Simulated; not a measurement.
# GeBaP2O8, PBEsol: a self-consistent calculation at fixed positions

Program: an electronic-structure code (development build), plane waves with its own PAW datasets. The cell is strained, with displaced atoms. It was generated, and needn't be a real material.

## Input

Lengths are in Å, energies in eV and positions fractional. Keys for the starting density, mixing and convergence are left out.

```yaml
crystal:
  lattice:
    - [3.920475, 2.511705, -0.00323]
    - [3.854413, -2.408009, -0.017594]
    - [0.670217, -0.013079, -7.455949]
  atoms:
    - { symbol: Ge, position: [0.997849, 0.99278, 0.002672] }
    - { symbol: Ba, position: [0.995835, 0.003687, 0.500905] }
    - { symbol: P, position: [0.368252, 0.371123, 0.802114] }
    - { symbol: P, position: [0.632582, 0.629249, 0.196987] }
    - { symbol: O, position: [0.226359, 0.243202, 0.952547] }
    - { symbol: O, position: [0.754826, 0.779537, 0.054461] }
    - { symbol: O, position: [0.315146, 0.313986, 0.61932] }
    - { symbol: O, position: [0.689825, 0.678454, 0.381703] }
    - { symbol: O, position: [0.71723, 0.231104, 0.822793] }
    - { symbol: O, position: [0.77307, 0.272826, 0.176228] }
    - { symbol: O, position: [0.273269, 0.775059, 0.172471] }
    - { symbol: O, position: [0.229026, 0.727996, 0.823054] }
kpoints:
  mp_grid: { grid: [4, 5, 3], shift: [0.5, 0.0, 0.5] }
magnetization:
  spin_polarized: false
scf:
  occupations: { method: fermi_dirac, width: 0.0342 }
  lower_state_search: "off"
hamiltonian:
  pseudopotentials: { kind: paw }
  xc: pbesol
basis:
  ecutwfc: 420
```

## Result

- Free energy: -16090.2438 eV per cell, -1340.8536 eV per atom (its zero depends on the PAW datasets)
- Energy extrapolated to zero smearing: -16090.2438 eV per cell
- Valence electrons: 82
- k-points at the start of the run: 30
- Spin: not polarised

Electrons near each atom are the smooth valence density's integral over a sphere (radii in Å: Ge 1.40, Ba 1.40, P 1.39, O 0.95). The spheres may overlap, only waves up to 11 Å⁻¹ are summed, and the values aren't ionic charges.

| Atom | Electrons |
|---|---|
| Ge 1 | 15.20 |
| Ba 2 | 7.38 |
| P 3 | 11.23 |
| P 4 | 11.13 |
| O 5 | 6.05 |
| O 6 | 6.12 |
| O 7 | 5.95 |
| O 8 | 5.93 |
| O 9 | 6.03 |
| O 10 | 6.06 |
| O 11 | 6.02 |
| O 12 | 6.05 |

Long-wave Fourier components of the smooth valence density, as the integral over the cell of the density times exp(-iG·r), in electrons:

| h k l | d, Å | Re | Im |
|---|---|---|---|
| 0 0 1 | 7.454 | 20.1 | -0.27 |
| 1 0 0 | 4.203 | 9.43 | 0.33 |
| 0 1 0 | 4.101 | 9.54 | 0.13 |
| 1 1 0 | 3.870 | 17.7 | 0.72 |
| 1 0 1 | 3.734 | 21.0 | -0.65 |
| 0 0 2 | 3.727 | 8.59 | -0.98 |
| 0 1 1 | 3.678 | 21.2 | 0.18 |
| 1 0 -1 | 3.593 | -4.25 | 0.23 |
| 1 1 1 | 3.572 | -3.61 | 0.77 |
| 0 1 -1 | 3.514 | -3.14 | 0.97 |
| 1 1 -1 | 3.312 | 22.4 | 0.60 |
| 1 0 2 | 2.853 | 12.5 | -0.24 |
| 0 1 2 | 2.835 | 12.7 | -0.77 |
| 1 1 2 | 2.817 | -3.11 | 0.29 |

This state isn't known to be the ground state.
